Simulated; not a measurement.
# S4CdNb2Se, r2SCAN: a self-consistent calculation at fixed positions

Program: an electronic-structure code (development build), plane waves with its own PAW datasets. The cell is a crystal's, with a point defect. It was generated, and needn't be a real material.

## Input

Lengths are in Å, energies in eV and positions fractional. Keys for the starting density, mixing and convergence are left out.

```yaml
crystal:
  lattice:
    - [-0.021057, 3.620659, -0.013061]
    - [4.14626, -1.854987, 5.686663]
    - [3.144288, 0.002223, -5.66563]
  atoms:
    - { symbol: S, position: [0.664238, 0.283172, 0.991396] }
    - { symbol: S, position: [0.265838, 0.705156, 0.027463] }
    - { symbol: Cd, position: [0.054713, 0.981703, 0.025156] }
    - { symbol: S, position: [0.878712, 0.750921, 0.567133] }
    - { symbol: S, position: [0.107666, 0.195377, 0.410335] }
    - { symbol: Nb, position: [0.253562, 0.526878, 0.317] }
    - { symbol: Nb, position: [0.707217, 0.463887, 0.622094] }
    - { symbol: Se, position: [0.362185, 0.031262, 0.674125] }
kpoints:
  mp_grid: { grid: [5, 3, 3], shift: [0.5, 0.5, 0.0] }
magnetization:
  spin_polarized: false
scf:
  occupations: { method: fermi_dirac }
  lower_state_search: "off"
hamiltonian:
  pseudopotentials: { kind: paw }
  xc: r2scan
basis:
  ecutwfc: 500
```

## Result

- Free energy: -26498.2611 eV per cell, -3312.2826 eV per atom (its zero depends on the PAW datasets)
- Energy extrapolated to zero smearing: -26498.2201 eV per cell
- Valence electrons: 86
- k-points at the start of the run: 23
- Spin: not polarised

Electrons near each atom are the smooth valence density's integral over a sphere (radii in Å: S 1.32, Cd 1.40, Nb 1.40, Se 1.40). The spheres may overlap, only waves up to 11 Å⁻¹ are summed, and the values aren't ionic charges.

| Atom | Electrons |
|---|---|
| S 1 | 5.52 |
| S 2 | 5.38 |
| Cd 3 | 18.95 |
| S 4 | 5.94 |
| S 5 | 5.56 |
| Nb 6 | 11.32 |
| Nb 7 | 11.46 |
| Se 8 | 15.43 |

Long-wave Fourier components of the smooth valence density, as its integral over the cell times exp(-iG·r), in electrons:

| h k l | d, Å | Re | Im |
|---|---|---|---|
| 0 1 0 | 6.372 | 9.80 | -1.14 |
| 0 0 1 | 5.877 | -0.01 | 6.25 |
| 0 1 -1 | 5.672 | 16.2 | -7.63 |
| 0 1 1 | 3.625 | 18.1 | 12.6 |
| 1 -1 0 | 3.495 | 6.17 | -18.5 |
| 0 2 -1 | 3.482 | 1.80 | -0.68 |
| 1 0 0 | 3.470 | 6.79 | -14.5 |
| 0 1 -2 | 3.237 | 7.93 | 13.2 |
| 0 2 0 | 3.186 | 27.0 | -2.62 |
| 1 -1 1 | 3.162 | 27.3 | -5.49 |
| 1 0 -1 | 3.158 | 18.9 | 6.55 |
| 0 0 2 | 2.938 | 10.2 | -14.7 |
| 1 -1 -1 | 2.868 | -12.2 | 5.76 |
| 1 0 1 | 2.843 | 6.37 | -12.3 |

This state isn't known to be the ground state.
